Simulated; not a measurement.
# O8Ni4Mn2, PBE: a self-consistent calculation at fixed positions

Program: an electronic-structure code (development build), plane waves with its own PAW datasets. The cell is a known structure type with other elements put in, at an estimated volume. It was generated, and needn't be a real material.

## Input

Lengths are in Å, energies in eV and positions fractional. Keys for the starting density, mixing and convergence are left out.

```yaml
crystal:
  lattice:
    - [0.0, 4.256323, 4.256323]
    - [4.256323, 0.0, 4.256323]
    - [4.256323, 4.256323, 0.0]
  atoms:
    - { symbol: O, position: [0.2639, 0.2639, 0.2639] }
    - { symbol: O, position: [0.2917, 0.7361, 0.7361] }
    - { symbol: O, position: [0.2639, 0.2639, 0.7083] }
    - { symbol: O, position: [0.7361, 0.2917, 0.7361] }
    - { symbol: O, position: [0.7083, 0.2639, 0.2639] }
    - { symbol: O, position: [0.7361, 0.7361, 0.7361] }
    - { symbol: O, position: [0.2639, 0.7083, 0.2639] }
    - { symbol: O, position: [0.7361, 0.7361, 0.2917] }
    - { symbol: Ni, position: [0.5, 0.5, 0.5] }
    - { symbol: Ni, position: [0.0, 0.5, 0.5] }
    - { symbol: Ni, position: [0.5, 0.5, 0.0] }
    - { symbol: Ni, position: [0.5, 0.0, 0.5] }
    - { symbol: Mn, position: [0.125, 0.125, 0.125] }
    - { symbol: Mn, position: [0.875, 0.875, 0.875] }
kpoints:
  mp_grid: { grid: [4, 4, 4], shift: [0.0, 0.0, 0.0] }
magnetization:
  spin_polarized: false
scf:
  occupations: { method: fermi_dirac }
  lower_state_search: "off"
hamiltonian:
  pseudopotentials: { kind: paw }
  xc: pbe
basis:
  ecutwfc: 420
```

## Result

- Free energy: -35686.5979 eV per cell, -2549.0427 eV per atom (its zero depends on the PAW datasets)
- Energy extrapolated to zero smearing: -35686.3465 eV per cell
- Valence electrons: 150
- k-points at the start of the run: 8
- Spin: not polarised

Electrons near each atom are the smooth valence density's integral over a sphere (radii in Å: O 0.95, Ni 1.38, Mn 1.40). The spheres may overlap, only waves up to 11 Å⁻¹ are summed, and the values aren't ionic charges.

| Atom | Electrons |
|---|---|
| O 1 | 5.58 |
| O 2 | 5.58 |
| O 3 | 5.58 |
| O 4 | 5.58 |
| O 5 | 5.58 |
| O 6 | 5.58 |
| O 7 | 5.58 |
| O 8 | 5.58 |
| Ni 9 | 17.94 |
| Ni 10 | 17.94 |
| Ni 11 | 17.94 |
| Ni 12 | 17.94 |
| Mn 13 | 14.34 |
| Mn 14 | 14.34 |

Long-wave Fourier components of the smooth valence density, as its integral over the cell times exp(-iG·r), in electrons:

| h k l | d, Å | Re | Im |
|---|---|---|---|
| 0 0 1 | 4.915 | -19.4 | 0.00 |
| 0 1 0 | 4.915 | -19.4 | 0.00 |
| 1 0 0 | 4.915 | -19.4 | 0.00 |
| 1 1 1 | 4.915 | 19.4 | 0.00 |
| 1 2 1 | 3.010 | -21.6 | 0.00 |
| 2 1 1 | 3.010 | -21.6 | 0.00 |
| 0 1 -1 | 3.010 | 21.6 | 0.00 |
| 1 0 -1 | 3.010 | 21.6 | 0.00 |
| 1 1 2 | 3.010 | -21.6 | 0.00 |
| 1 -1 0 | 3.010 | 21.6 | 0.00 |
| 0 1 2 | 2.567 | -36.7 | 0.00 |
| 0 2 1 | 2.567 | -36.7 | 0.00 |
| 1 0 2 | 2.567 | -36.7 | 0.00 |
| 1 1 -1 | 2.567 | 36.7 | 0.00 |

This state isn't known to be the ground state.
